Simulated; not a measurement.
# Se2K3NaO8, r2SCAN: a self-consistent calculation at fixed positions

Program: an electronic-structure code (development build), plane waves with its own PAW datasets. The cell is strained, with displaced atoms. It was generated, and needn't be a real material.

## Input

Lengths are in Å, energies in eV and positions fractional. Keys for the starting density, mixing and convergence are left out.

```yaml
crystal:
  lattice:
    - [5.852432, 0.090707, 0.008802]
    - [-2.847661, 5.159276, -0.07211]
    - [0.011255, -0.099973, 7.300495]
  atoms:
    - { symbol: Se, position: [0.32404, 0.667445, 0.275915] }
    - { symbol: Se, position: [0.667483, 0.331015, 0.728055] }
    - { symbol: K, position: [0.332739, 0.671222, 0.826379] }
    - { symbol: K, position: [0.674668, 0.329057, 0.178897] }
    - { symbol: K, position: [0.999357, 0.004206, 0.500305] }
    - { symbol: Na, position: [0.002829, 0.00486, 0.995917] }
    - { symbol: O, position: [0.327983, 0.665576, 0.480939] }
    - { symbol: O, position: [0.668173, 0.3315, 0.511821] }
    - { symbol: O, position: [0.186876, 0.369002, 0.196489] }
    - { symbol: O, position: [0.636123, 0.81656, 0.199127] }
    - { symbol: O, position: [0.185447, 0.807253, 0.199798] }
    - { symbol: O, position: [0.376791, 0.184545, 0.802031] }
    - { symbol: O, position: [0.815389, 0.628964, 0.799399] }
    - { symbol: O, position: [0.812172, 0.186949, 0.80843] }
kpoints:
  mp_grid: { grid: [4, 4, 3], shift: [0.5, 0.5, 0.0] }
magnetization:
  spin_polarized: false
scf:
  occupations: { method: gaussian, width: 0.2738 }
  lower_state_search: "off"
hamiltonian:
  pseudopotentials: { kind: paw }
  xc: r2scan
basis:
  ecutwfc: 500
```

## Result

- Free energy: -21620.3415 eV per cell, -1544.3101 eV per atom (its zero depends on the PAW datasets)
- Energy extrapolated to zero smearing: -21620.3415 eV per cell
- Valence electrons: 116
- k-points at the start of the run: 24
- Spin: not polarised

Electrons near each atom are the smooth valence density's integral over a sphere (radii in Å: Se 1.40, K 1.40, Na 1.40, O 0.95). The spheres may overlap, only waves up to 11 Å⁻¹ are summed, and the values aren't ionic charges.

| Atom | Electrons |
|---|---|
| Se 1 | 19.44 |
| Se 2 | 19.22 |
| K 3 | 7.84 |
| K 4 | 7.85 |
| K 5 | 7.82 |
| Na 6 | 8.31 |
| O 7 | 6.06 |
| O 8 | 5.91 |
| O 9 | 5.84 |
| O 10 | 5.75 |
| O 11 | 6.03 |
| O 12 | 5.89 |
| O 13 | 5.86 |
| O 14 | 5.93 |

Long-wave Fourier components of the smooth valence density, as its integral over the cell times exp(-iG·r), in electrons:

| h k l | d, Å | Re | Im |
|---|---|---|---|
| 0 0 1 | 7.298 | 2.85 | -0.20 |
| 0 1 0 | 5.201 | -9.57 | -0.53 |
| 1 0 0 | 5.167 | -8.77 | 0.02 |
| 1 -1 0 | 5.034 | -11.9 | 0.07 |
| 0 1 -1 | 4.290 | -17.7 | -0.93 |
| 1 0 -1 | 4.238 | 29.1 | 1.05 |
| 1 0 1 | 4.197 | -18.0 | -0.47 |
| 0 1 1 | 4.183 | 29.0 | 0.05 |
| 1 -1 1 | 4.175 | 28.9 | 0.89 |
| 1 -1 -1 | 4.113 | -17.8 | -0.47 |
| 0 0 2 | 3.649 | -30.2 | 1.82 |
| 0 1 -2 | 3.026 | 27.2 | -0.54 |
| 1 1 0 | 3.024 | 43.9 | 0.79 |
| 1 0 -2 | 2.995 | 11.3 | -0.01 |

This state isn't known to be the ground state.
